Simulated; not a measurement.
# KZn4P3, r2SCAN: a self-consistent calculation at fixed positions

Program: an electronic-structure code (development build), plane waves with its own PAW datasets. The cell is a known structure type with other elements put in, at an estimated volume, with no exact symmetry. It was generated, and needn't be a real material.

## Input

Lengths are in Å, energies in eV and positions fractional. Keys for the starting density, mixing and convergence are left out.

```yaml
crystal:
  lattice:
    - [4.14438263, 0.00727549, 0.00115925]
    - [-2.06589068, 3.59512665, 0.00882349]
    - [-0.00093598, -2.36859044, 11.65965059]
  atoms:
    - { symbol: K, position: [0.443827, 0.997147, 0.508802] }
    - { symbol: Zn, position: [0.333985, 0.581132, 0.904777] }
    - { symbol: Zn, position: [0.696698, 0.392663, 0.075731] }
    - { symbol: Zn, position: [0.221332, 0.313124, 0.289348] }
    - { symbol: Zn, position: [0.873791, 0.799249, 0.732181] }
    - { symbol: P, position: [0.258951, 0.474774, 0.702199] }
    - { symbol: P, position: [0.734507, 0.488989, 0.276699] }
    - { symbol: P, position: [0.97779, 0.933924, 0.990661] }
kpoints:
  mp_grid: { grid: [5, 5, 2], shift: [0.0, 0.5, 0.0] }
magnetization:
  spin_polarized: false
scf:
  occupations: { method: cold, width: 0.1532 }
  lower_state_search: "off"
hamiltonian:
  pseudopotentials: { kind: paw }
  xc: r2scan
basis:
  ecutwfc: 500
```

## Result

- Free energy: -17123.6516 eV per cell, -2140.4565 eV per atom (its zero depends on the PAW datasets)
- Energy extrapolated to zero smearing: -17123.6516 eV per cell
- Valence electrons: 72
- k-points at the start of the run: 26
- Spin: not polarised

Electrons near each atom are the smooth valence density's integral over a sphere (radii in Å: K 1.40, Zn 1.40, P 1.39). The spheres may overlap, only waves up to 11 Å⁻¹ are summed, and the values aren't ionic charges.

| Atom | Electrons |
|---|---|
| K 1 | 7.84 |
| Zn 2 | 11.22 |
| Zn 3 | 11.23 |
| Zn 4 | 11.63 |
| Zn 5 | 11.33 |
| P 6 | 4.68 |
| P 7 | 5.01 |
| P 8 | 4.52 |

Long-wave Fourier components of the smooth valence density, as the integral over the cell of the density times exp(-iG·r), in electrons:

| h k l | d, Å | Re | Im |
|---|---|---|---|
| 0 0 1 | 11.666 | 9.84 | 2.11 |
| 0 0 2 | 5.833 | -5.62 | 2.63 |
| 0 0 3 | 3.889 | 9.24 | 0.14 |
| 1 0 0 | 3.579 | -2.98 | -3.35 |
| 0 1 -1 | 3.578 | 7.07 | -4.67 |
| 1 -1 0 | 3.568 | 10.5 | -1.33 |
| 0 1 0 | 3.529 | -12.7 | -0.34 |
| 1 0 -1 | 3.521 | 2.16 | 1.72 |
| 1 -1 1 | 3.512 | -2.53 | 2.48 |
| 1 0 1 | 3.330 | -1.96 | 8.54 |
| 0 1 -2 | 3.322 | 7.97 | 2.38 |
| 1 -1 -1 | 3.321 | 6.33 | -2.24 |
| 0 1 1 | 3.207 | -35.0 | 5.79 |
| 1 0 -2 | 3.195 | -30.1 | 3.31 |

This state isn't known to be the ground state.
